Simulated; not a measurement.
# Cl4Bi2Ag2S2, PBE: a self-consistent calculation at fixed positions

Program: an electronic-structure code (development build), plane waves with its own PAW datasets. The cell is strained, with displaced atoms. It was generated, and needn't be a real material.

## Input

Lengths are in Å, energies in eV and positions fractional. Keys for the starting density, mixing and convergence are left out.

```yaml
crystal:
  lattice:
    - [4.006277, 0.001183, -0.005756]
    - [2.001097, -6.949181, 0.001924]
    - [0.012791, 0.006181, -8.877139]
  atoms:
    - { symbol: Cl, position: [0.363627, 0.287142, 0.415256] }
    - { symbol: Cl, position: [0.662236, 0.678183, 0.929013] }
    - { symbol: Cl, position: [0.674061, 0.703801, 0.577554] }
    - { symbol: Cl, position: [0.322495, 0.310324, 0.064074] }
    - { symbol: Bi, position: [0.271445, 0.429987, 0.741927] }
    - { symbol: Bi, position: [0.750736, 0.567923, 0.250186] }
    - { symbol: Ag, position: [0.955359, 0.013374, 0.499845] }
    - { symbol: Ag, position: [0.020509, 0.978093, 0.993689] }
    - { symbol: S, position: [0.91355, 0.157667, 0.737646] }
    - { symbol: S, position: [0.072526, 0.838452, 0.243989] }
kpoints:
  mp_grid: { grid: [5, 3, 2], shift: [0.0, 0.0, 0.5] }
magnetization:
  spin_polarized: false
scf:
  occupations: { method: fermi_dirac }
  lower_state_search: "off"
hamiltonian:
  pseudopotentials: { kind: paw }
  xc: pbe
basis:
  ecutwfc: 420
```

## Result

- Free energy: -46102.0078 eV per cell, -4610.2008 eV per atom (its zero depends on the PAW datasets)
- Energy extrapolated to zero smearing: -46102.0076 eV per cell
- Valence electrons: 108
- k-points at the start of the run: 15
- Spin: not polarised

Electrons near each atom are the smooth valence density's integral over a sphere (radii in Å: Cl 1.28, Bi 1.40, Ag 1.40, S 1.32). The spheres may overlap, only waves up to 11 Å⁻¹ are summed, and the values aren't ionic charges.

| Atom | Electrons |
|---|---|
| Cl 1 | 6.17 |
| Cl 2 | 6.16 |
| Cl 3 | 6.15 |
| Cl 4 | 6.15 |
| Bi 5 | 12.49 |
| Bi 6 | 12.51 |
| Ag 7 | 18.02 |
| Ag 8 | 17.94 |
| S 9 | 5.33 |
| S 10 | 5.31 |

Long-wave Fourier components of the smooth valence density, as its integral over the cell times exp(-iG·r), in electrons:

| h k l | d, Å | Re | Im |
|---|---|---|---|
| 0 0 1 | 8.877 | -0.43 | 0.66 |
| 0 1 0 | 6.950 | 8.70 | 0.56 |
| 0 1 -1 | 5.476 | -9.33 | 3.59 |
| 0 1 1 | 5.469 | 6.76 | 4.53 |
| 0 0 2 | 4.439 | 13.8 | -0.24 |
| 1 0 0 | 3.850 | 24.1 | 2.94 |
| 1 1 0 | 3.849 | 16.8 | 3.85 |
| 0 1 -2 | 3.743 | 37.9 | -0.66 |
| 0 1 2 | 3.738 | 38.8 | 2.09 |
| 1 0 1 | 3.536 | 9.18 | -6.82 |
| 1 1 1 | 3.534 | -7.24 | -1.81 |
| 1 1 -1 | 3.528 | 8.09 | -5.27 |
| 1 0 -1 | 3.528 | -7.63 | -5.64 |
| 0 2 0 | 3.475 | 22.9 | 0.72 |

This state isn't known to be the ground state.
